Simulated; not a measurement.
# Ni2S2Tl, r2SCAN: a self-consistent calculation at fixed positions

Program: an electronic-structure code (development build), plane waves with its own PAW datasets. The cell is strained, with displaced atoms. It was generated, and needn't be a real material.

## Input

Lengths are in Å, energies in eV and positions fractional. Keys for the starting density, mixing and convergence are left out.

```yaml
crystal:
  lattice:
    - [-0.01506, 3.723519, 0.012342]
    - [3.684751, -0.01506, -0.038217]
    - [1.899196, 1.833449, -6.13368]
  atoms:
    - { symbol: Ni, position: [0.752784, 0.239609, 0.523821] }
    - { symbol: Ni, position: [0.282043, 0.738071, 0.492594] }
    - { symbol: S, position: [0.374847, 0.339718, 0.285344] }
    - { symbol: S, position: [0.593019, 0.672219, 0.69015] }
    - { symbol: Tl, position: [0.01222, 0.001456, 0.014696] }
kpoints:
  mp_grid: { grid: [5, 5, 3], shift: [0.5, 0.0, 0.0] }
magnetization:
  spin_polarized: true
scf:
  occupations: { method: cold, width: 0.0954 }
hamiltonian:
  pseudopotentials: { kind: paw }
  xc: r2scan
basis:
  ecutwfc: 500
```

## Result

- Free energy: -24961.9999 eV per cell, -4992.4000 eV per atom (its zero depends on the PAW datasets)
- Energy extrapolated to zero smearing: -24962.0005 eV per cell
- Valence electrons: 61
- k-points at the start of the run: 38
- Spin: collinear, with every site's spin moment under 0.01 μB

Electrons near each atom are the smooth valence density's integral over a sphere (radii in Å: Ni 1.38, S 1.32, Tl 1.40). The spheres may overlap, only waves up to 11 Å⁻¹ are summed, and the values aren't ionic charges.

| Atom | Electrons |
|---|---|
| Ni 1 | 18.19 |
| Ni 2 | 18.37 |
| S 3 | 5.51 |
| S 4 | 5.94 |
| Tl 5 | 11.19 |

Long-wave Fourier components of the smooth valence density, as its integral over the cell times exp(-iG·r), in electrons:

| h k l | d, Å | Re | Im |
|---|---|---|---|
| 0 0 1 | 6.120 | -25.2 | 0.50 |
| 1 0 0 | 3.569 | 0.25 | -0.84 |
| 1 0 1 | 3.556 | 5.37 | -1.76 |
| 0 1 1 | 3.548 | 6.52 | -0.92 |
| 0 1 0 | 3.508 | 4.58 | 0.03 |
| 0 0 2 | 3.060 | 29.4 | -4.80 |
| 0 1 2 | 2.763 | 4.97 | -0.56 |
| 1 0 -1 | 2.759 | 15.0 | -0.09 |
| 1 0 2 | 2.741 | 12.9 | -1.09 |
| 0 1 -1 | 2.706 | 7.85 | -0.27 |
| 1 -1 0 | 2.629 | -15.2 | 4.69 |
| 1 1 1 | 2.608 | -15.6 | 1.84 |
| 1 -1 -1 | 2.433 | 29.2 | -2.93 |
| 1 1 2 | 2.408 | 27.5 | -5.14 |

This state isn't known to be the ground state.
